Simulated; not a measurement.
# Sn3Y, PBE0: a self-consistent calculation at fixed positions

Program: an electronic-structure code (development build), plane waves with its own PAW datasets. The cell matches entry 4343790 of the Crystallography Open Database, at 0.994 times its volume per atom.

## Input

Lengths are in Å, energies in eV and positions fractional. Keys for the starting density, mixing and convergence are left out.

```yaml
crystal:
  lattice:
    - [4.655878, 0.0, 0.0]
    - [0.0, 4.655878, 0.0]
    - [0.0, 0.0, 4.655878]
  atoms:
    - { symbol: Sn, position: [0.0, 0.5, 0.5] }
    - { symbol: Sn, position: [0.5, 0.0, 0.5] }
    - { symbol: Sn, position: [0.5, 0.5, 0.0] }
    - { symbol: "Y", position: [0.0, 0.0, 0.0] }
kpoints:
  mp_grid: { grid: [2, 2, 2], shift: [0, 0, 0] }
magnetization:
  spin_polarized: false
scf:
  occupations: { method: fermi_dirac }
hamiltonian:
  pseudopotentials: { kind: paw }
  xc: pbe0
basis:
  ecutwfc: 420
```

## Result

The hybrid ran on the mesh above. Its free energy and density were then corrected to a 4×4×4 mesh, by adding the change that a PBE run showed between the two meshes.

- Free energy: -21935.4340 eV per cell, -5483.8585 eV per atom (its zero depends on the PAW datasets)
- Valence electrons: 53
- k-points at the start of the run: 4
- Spin: not polarised

Electrons near each atom are the smooth valence density's integral over a sphere (radii in Å: Sn 1.40, Y 1.40). The spheres may overlap, only waves up to 11 Å⁻¹ are summed, and the values aren't ionic charges.

| Atom | Electrons |
|---|---|
| Sn 1 | 12.23 |
| Sn 2 | 12.23 |
| Sn 3 | 12.23 |
| Y 4 | 8.81 |

Long-wave Fourier components of the smooth valence density, as its integral over the cell times exp(-iG·r), in electrons:

| h k l | d, Å | Re | Im |
|---|---|---|---|
| 0 0 1 | 4.656 | -3.22 | 0.00 |
| 0 1 0 | 4.656 | -3.22 | 0.00 |
| 1 0 0 | 4.656 | -3.22 | 0.00 |
| 0 1 1 | 3.292 | -3.10 | 0.00 |
| 0 1 -1 | 3.292 | -3.10 | 0.00 |
| 1 0 1 | 3.292 | -3.10 | 0.00 |
| 1 0 -1 | 3.292 | -3.10 | 0.00 |
| 1 1 0 | 3.292 | -3.10 | 0.00 |
| 1 -1 0 | 3.292 | -3.10 | 0.00 |
| 1 1 1 | 2.688 | 26.5 | 0.00 |
| 1 1 -1 | 2.688 | 26.5 | 0.00 |
| 1 -1 1 | 2.688 | 26.5 | 0.00 |
| 1 -1 -1 | 2.688 | 26.5 | 0.00 |
| 0 0 2 | 2.328 | 22.5 | 0.00 |

This state isn't known to be the ground state.
